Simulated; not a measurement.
# Ge2Ho4, PBE: a self-consistent calculation at fixed positions

Program: an electronic-structure code (development build), plane waves with its own PAW datasets. The cell is a known structure type with other elements put in, then strained and with its atoms displaced. It was generated, and needn't be a real material.

## Input

Lengths are in Å, energies in eV and positions fractional. Keys for the starting density, mixing and convergence are left out.

```yaml
crystal:
  lattice:
    - [5.325285, 0.002434, 0.047509]
    - [-2.660535, 4.327329, 0.099606]
    - [0.059475, 0.178321, 6.444454]
  atoms:
    - { symbol: Ge, position: [0.349151, 0.681181, 0.240091] }
    - { symbol: Ge, position: [0.677598, 0.352849, 0.737684] }
    - { symbol: Ho, position: [0.342143, 0.69733, 0.752107] }
    - { symbol: Ho, position: [0.674837, 0.330444, 0.252096] }
    - { symbol: Ho, position: [0.015398, 0.014122, 0.989275] }
    - { symbol: Ho, position: [0.019563, 0.001507, 0.492843] }
kpoints:
  mp_grid: { grid: [4, 4, 3], shift: [0.0, 0.0, 0.0] }
magnetization:
  spin_polarized: false
scf:
  occupations: { method: fermi_dirac }
  lower_state_search: "off"
hamiltonian:
  pseudopotentials: { kind: paw }
  xc: pbe
basis:
  ecutwfc: 420
```

## Result

- Free energy: -53861.7619 eV per cell, -8976.9603 eV per atom (its zero depends on the PAW datasets)
- Energy extrapolated to zero smearing: -53860.4821 eV per cell
- Valence electrons: 112
- k-points at the start of the run: 26
- Spin: not polarised

Electrons near each atom are the smooth valence density's integral over a sphere (radii in Å: Ge 1.40, Ho 1.40). The spheres may overlap, only waves up to 11 Å⁻¹ are summed, and the values aren't ionic charges.

| Atom | Electrons |
|---|---|
| Ge 1 | 12.92 |
| Ge 2 | 12.93 |
| Ho 3 | 19.02 |
| Ho 4 | 19.03 |
| Ho 5 | 19.00 |
| Ho 6 | 19.00 |

Long-wave Fourier components of the smooth valence density, as its integral over the cell times exp(-iG·r), in electrons:

| h k l | d, Å | Re | Im |
|---|---|---|---|
| 0 0 1 | 6.436 | -0.22 | 0.41 |
| 1 0 0 | 4.534 | 4.57 | -1.79 |
| 1 -1 0 | 4.534 | 2.68 | -2.99 |
| 0 1 0 | 4.324 | 7.84 | 0.82 |
| 1 0 1 | 3.788 | 8.15 | -0.76 |
| 1 -1 -1 | 3.731 | 6.01 | 3.37 |
| 0 1 1 | 3.686 | -9.24 | 1.25 |
| 1 -1 1 | 3.682 | -5.73 | 3.23 |
| 1 0 -1 | 3.631 | -7.98 | -1.74 |
| 0 1 -1 | 3.499 | 9.29 | -0.36 |
| 0 0 2 | 3.218 | -20.2 | 1.11 |
| 1 0 2 | 2.682 | 47.0 | -0.41 |
| 2 -1 0 | 2.662 | 67.2 | -5.81 |
| 0 1 2 | 2.654 | 43.7 | 0.72 |

This state isn't known to be the ground state.
